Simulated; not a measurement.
# Ga2F6Ge2Au2Y2, a composed functional: a self-consistent calculation at fixed positions

Program: an electronic-structure code (development build), plane waves with its own PAW datasets. The cell is a stack of two films. It was generated, and needn't be a real material.

## Input

Lengths are in Å, energies in eV and positions fractional. Keys for the starting density, mixing and convergence are left out.

```yaml
crystal:
  lattice:
    - [4.742447, 0.009713, -0.008184]
    - [-2.379634, -4.078142, -0.003714]
    - [-0.021178, 0.023326, 12.270465]
  atoms:
    - { symbol: Ga, position: [0.841192, 0.679719, 0.154351] }
    - { symbol: Ga, position: [0.430325, 0.011699, 0.337505] }
    - { symbol: F, position: [0.536735, 0.729848, 0.254716] }
    - { symbol: F, position: [0.075944, 0.93004, 0.242187] }
    - { symbol: F, position: [0.719139, 0.31059, 0.240202] }
    - { symbol: F, position: [0.060381, 0.613021, 0.03026] }
    - { symbol: F, position: [0.452458, 0.431562, 0.049359] }
    - { symbol: F, position: [0.894871, 0.046304, 0.061986] }
    - { symbol: Ge, position: [0.078974, 0.547508, 0.563284] }
    - { symbol: Ge, position: [0.785245, 0.91085, 0.831437] }
    - { symbol: Au, position: [0.101354, 0.577233, 0.870948] }
    - { symbol: Au, position: [0.71646, 0.848912, 0.589957] }
    - { symbol: "Y", position: [0.444799, 0.218627, 0.847014] }
    - { symbol: "Y", position: [0.43374, 0.209056, 0.572998] }
kpoints:
  mp_grid: { grid: [5, 5, 2], shift: [0.0, 0.0, 0.0] }
magnetization:
  spin_polarized: false
scf:
  occupations: { method: gaussian, width: 0.0342 }
  lower_state_search: "off"
hamiltonian:
  pseudopotentials: { kind: paw }
  xc: { exchange: b88, correlation: pbe }
basis:
  ecutwfc: 420
```

## Result

- Free energy: -55158.5878 eV per cell, -3939.8991 eV per atom (its zero depends on the PAW datasets)
- Energy extrapolated to zero smearing: -55158.5866 eV per cell
- Valence electrons: 156
- k-points at the start of the run: 26
- Spin: not polarised

Electrons near each atom are the smooth valence density's integral over a sphere (radii in Å: Ga 1.40, F 0.96, Ge 1.40, Au 1.40, Y 1.40). The spheres may overlap, only waves up to 11 Å⁻¹ are summed, and the values aren't ionic charges.

| Atom | Electrons |
|---|---|
| Ga 1 | 13.96 |
| Ga 2 | 12.50 |
| F 3 | 6.75 |
| F 4 | 6.95 |
| F 5 | 6.80 |
| F 6 | 6.76 |
| F 7 | 6.66 |
| F 8 | 6.66 |
| Ge 9 | 12.99 |
| Ge 10 | 12.99 |
| Au 11 | 18.13 |
| Au 12 | 18.04 |
| Y 13 | 9.09 |
| Y 14 | 9.24 |

Long-wave Fourier components of the smooth valence density, as its integral over the cell times exp(-iG·r), in electrons:

| h k l | d, Å | Re | Im |
|---|---|---|---|
| 0 0 1 | 12.270 | 8.84 | 5.46 |
| 0 0 2 | 6.135 | -1.87 | -8.10 |
| 1 -1 0 | 4.106 | -4.42 | -4.62 |
| 1 0 0 | 4.091 | 7.00 | 14.5 |
| 0 0 3 | 4.090 | -22.6 | 43.1 |
| 0 1 0 | 4.073 | 1.73 | 25.3 |
| 1 -1 -1 | 3.895 | 25.4 | -3.14 |
| 1 -1 1 | 3.892 | -12.0 | -5.04 |
| 1 0 -1 | 3.887 | 14.5 | -8.01 |
| 1 0 1 | 3.875 | 19.9 | 9.16 |
| 0 1 -1 | 3.870 | -14.1 | 7.70 |
| 0 1 1 | 3.861 | -13.9 | -4.25 |
| 1 -1 -2 | 3.414 | -3.51 | 30.7 |
| 1 0 -2 | 3.412 | -9.85 | -1.97 |

This state isn't known to be the ground state.
